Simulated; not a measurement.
# S2Si2Ni2, HSE06: a self-consistent calculation at fixed positions

Program: an electronic-structure code (development build), plane waves with its own PAW datasets. The cell is a known structure type with other elements put in, at an estimated volume. It was generated, and needn't be a real material.

## Input

Lengths are in Å, energies in eV and positions fractional. Keys for the starting density, mixing and convergence are left out.

```yaml
crystal:
  lattice:
    - [3.367557, 0.0, 0.0]
    - [0.0, 3.367557, 0.0]
    - [0.0, 0.0, 7.653971]
  atoms:
    - { symbol: S, position: [0.0, 0.5, 0.622], spin: 0.0 }
    - { symbol: S, position: [0.5, 0.0, 0.378], spin: 0.0 }
    - { symbol: Si, position: [0.0, 0.0, 0.0], spin: 0.0 }
    - { symbol: Si, position: [0.5, 0.5, 0.0], spin: 0.0 }
    - { symbol: Ni, position: [0.0, 0.5, 0.2725], spin: 2.0 }
    - { symbol: Ni, position: [0.5, 0.0, 0.7275], spin: 2.0 }
kpoints:
  mp_grid: { grid: [5, 5, 3], shift: [0, 0, 0] }
magnetization:
  spin_polarized: true
scf:
  occupations: { method: fermi_dirac }
hamiltonian:
  pseudopotentials: { kind: paw }
  xc: hse06
basis:
  ecutwfc: 420
```

## Result

- Free energy: -14751.4896 eV per cell, -2458.5816 eV per atom (its zero depends on the PAW datasets)
- Energy extrapolated to zero smearing: -14751.4497 eV per cell
- Valence electrons: 56
- k-points at the start of the run: 12
- Spin: collinear
- Total spin moment of the cell: about 2.2 μB

Electrons near each atom are the smooth valence density's integral over a sphere (radii in Å: S 1.32, Si 1.40, Ni 1.38). The spheres may overlap, only waves up to 11 Å⁻¹ are summed, and the values aren't ionic charges. The spin moments are the program's own, from other spheres that don't overlap.

| Atom | Electrons | Spin moment, μB |
|---|---|---|
| S 1 | 5.25 | -0.01 |
| S 2 | 5.25 | -0.01 |
| Si 3 | 3.63 | 0.07 |
| Si 4 | 3.63 | 0.07 |
| Ni 5 | 17.46 | 0.97 |
| Ni 6 | 17.46 | 0.97 |

Long-wave Fourier components of the smooth valence density, as its integral over the cell times exp(-iG·r), in electrons:

| h k l | d, Å | Re | Im |
|---|---|---|---|
| 0 0 1 | 7.654 | -5.91 | 0.00 |
| 0 0 2 | 3.827 | -24.8 | 0.00 |
| 0 1 1 | 3.082 | 0.00 | 23.5 |
| 0 1 -1 | 3.082 | 0.00 | -23.5 |
| 1 0 1 | 3.082 | 0.00 | -23.5 |
| 1 0 -1 | 3.082 | 0.00 | 23.5 |
| 0 0 3 | 2.551 | 13.9 | 0.00 |
| 0 1 2 | 2.528 | 0.00 | -3.25 |
| 0 1 -2 | 2.528 | 0.00 | 3.25 |
| 1 0 2 | 2.528 | 0.00 | 3.25 |
| 1 0 -2 | 2.528 | 0.00 | -3.25 |
| 1 1 0 | 2.381 | -26.3 | 0.00 |
| 1 -1 0 | 2.381 | -26.3 | 0.00 |
| 1 1 1 | 2.274 | 5.57 | 0.00 |

This state isn't known to be the ground state.
